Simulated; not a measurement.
# Pd2Se2, PBE +U: a self-consistent calculation at fixed positions

Program: an electronic-structure code (development build), plane waves with its own PAW datasets. The cell is a known structure type with other elements put in, at an estimated volume. It was generated, and needn't be a real material.

## Input

Lengths are in Å, energies in eV and positions fractional. Keys for the starting density, mixing and convergence are left out.

```yaml
crystal:
  lattice:
    - [2.77459419, 2.77459419, 0.0]
    - [-2.77459419, 2.77459419, 0.0]
    - [0.0, 0.0, 5.54918837]
  atoms:
    - { symbol: Pd, position: [0.0, 0.0, 0.0], spin: 2.0 }
    - { symbol: Pd, position: [0.5, 0.5, 0.5], spin: 2.0 }
    - { symbol: Se, position: [0.0, 0.0, 0.5] }
    - { symbol: Se, position: [0.5, 0.5, 0.0] }
kpoints:
  mp_grid: { grid: [5, 5, 3], shift: [0.0, 0.0, 0.0] }
magnetization:
  spin_polarized: true
scf:
  occupations: { method: fermi_dirac, width: 0.0838 }
hamiltonian:
  pseudopotentials: { kind: paw }
  xc: pbe
  hubbard:
    projectors: all-electron-ortho-atomic
    sites: [{ species: Pd, l: d, u_eff: 3.05 }]
basis:
  ecutwfc: 420
```

## Result

- Free energy: -24882.3110 eV per cell, -6220.5778 eV per atom (its zero depends on the PAW datasets)
- Energy extrapolated to zero smearing: -24882.2715 eV per cell
- Valence electrons: 68
- k-points at the start of the run: 12
- Spin: collinear, with every site's spin moment under 0.01 μB

Electrons near each atom are the smooth valence density's integral over a sphere (radii in Å: Pd 1.40, Se 1.40). The spheres may overlap, only waves up to 11 Å⁻¹ are summed, and the values aren't ionic charges.

| Atom | Electrons |
|---|---|
| Pd 1 | 17.07 |
| Pd 2 | 17.07 |
| Se 3 | 14.77 |
| Se 4 | 14.77 |

Long-wave Fourier components of the smooth valence density, as the integral over the cell of the density times exp(-iG·r), in electrons:

| h k l | d, Å | Re | Im |
|---|---|---|---|
| 0 1 1 | 3.204 | 2.00 | 0.00 |
| 0 1 -1 | 3.204 | 2.00 | 0.00 |
| 1 0 1 | 3.204 | 2.00 | 0.00 |
| 1 0 -1 | 3.204 | 2.00 | 0.00 |
| 1 1 0 | 2.775 | 42.3 | 0.00 |
| 1 -1 0 | 2.775 | 42.3 | 0.00 |
| 0 0 2 | 2.775 | 42.2 | 0.00 |
| 0 2 0 | 1.962 | 29.7 | 0.00 |
| 2 0 0 | 1.962 | 29.7 | 0.00 |
| 1 1 2 | 1.962 | 29.7 | 0.00 |
| 1 1 -2 | 1.962 | 29.7 | 0.00 |
| 1 -1 2 | 1.962 | 29.7 | 0.00 |
| 1 -1 -2 | 1.962 | 29.7 | 0.00 |
| 1 2 1 | 1.673 | -2.00 | 0.00 |

This state isn't known to be the ground state.
